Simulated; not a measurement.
# Cl6ZnTi, PBE: a self-consistent calculation at fixed positions

Program: an electronic-structure code (development build), plane waves with its own PAW datasets. The cell is a known structure type with other elements put in, then strained and with its atoms displaced. It was generated, and needn't be a real material.

## Input

Lengths are in Å, energies in eV and positions fractional. Keys for the starting density, mixing and convergence are left out.

```yaml
crystal:
  lattice:
    - [6.63514, 0.003376, 0.003143]
    - [-3.314646, 5.740159, 0.000144]
    - [-3.313822, 1.914009, 5.854491]
  atoms:
    - { symbol: Cl, position: [0.413231, 0.994409, 0.249711] }
    - { symbol: Cl, position: [0.022655, 0.182874, 0.230986] }
    - { symbol: Cl, position: [0.784308, 0.580013, 0.240471] }
    - { symbol: Cl, position: [0.640058, 0.074201, 0.763901] }
    - { symbol: Cl, position: [0.948754, 0.800009, 0.80371] }
    - { symbol: Cl, position: [0.204463, 0.383021, 0.766578] }
    - { symbol: Zn, position: [0.994719, 0.961795, 0.013614] }
    - { symbol: Ti, position: [0.532263, 0.484833, 0.488203] }
kpoints:
  mp_grid: { grid: [4, 4, 3], shift: [0.5, 0.0, 0.0] }
magnetization:
  spin_polarized: false
scf:
  occupations: { method: fermi_dirac }
  lower_state_search: "off"
hamiltonian:
  pseudopotentials: { kind: paw }
  xc: pbe
basis:
  ecutwfc: 420
```

## Result

- Free energy: -12299.9730 eV per cell, -1537.4966 eV per atom (its zero depends on the PAW datasets)
- Energy extrapolated to zero smearing: -12299.8804 eV per cell
- Valence electrons: 66
- k-points at the start of the run: 24
- Spin: not polarised

Electrons near each atom are the smooth valence density's integral over a sphere (radii in Å: Cl 1.28, Zn 1.40, Ti 1.40). The spheres may overlap, only waves up to 11 Å⁻¹ are summed, and the values aren't ionic charges.

| Atom | Electrons |
|---|---|
| Cl 1 | 6.10 |
| Cl 2 | 6.09 |
| Cl 3 | 6.13 |
| Cl 4 | 6.11 |
| Cl 5 | 6.28 |
| Cl 6 | 6.07 |
| Zn 7 | 11.62 |
| Ti 8 | 10.05 |

Long-wave Fourier components of the smooth valence density, as its integral over the cell times exp(-iG·r), in electrons:

| h k l | d, Å | Re | Im |
|---|---|---|---|
| 0 0 1 | 5.856 | 4.84 | -1.91 |
| 1 0 0 | 5.465 | 6.38 | 4.69 |
| 1 -1 -1 | 5.457 | 9.30 | 0.86 |
| 0 1 0 | 5.457 | 6.25 | -1.74 |
| 1 -1 0 | 4.808 | 18.8 | -5.33 |
| 0 1 1 | 4.807 | 18.5 | 3.22 |
| 1 0 -1 | 4.807 | 19.8 | -1.83 |
| 1 0 1 | 3.491 | 19.3 | -0.17 |
| 1 -1 -2 | 3.488 | 14.8 | -4.51 |
| 0 1 -1 | 3.487 | 17.3 | 4.03 |
| 2 -1 -1 | 3.318 | 3.86 | -5.31 |
| 1 1 0 | 3.317 | 6.93 | 2.44 |
| 1 -2 -1 | 3.314 | 3.98 | -6.12 |
| 1 -1 1 | 2.998 | -2.07 | -0.68 |

This state isn't known to be the ground state.
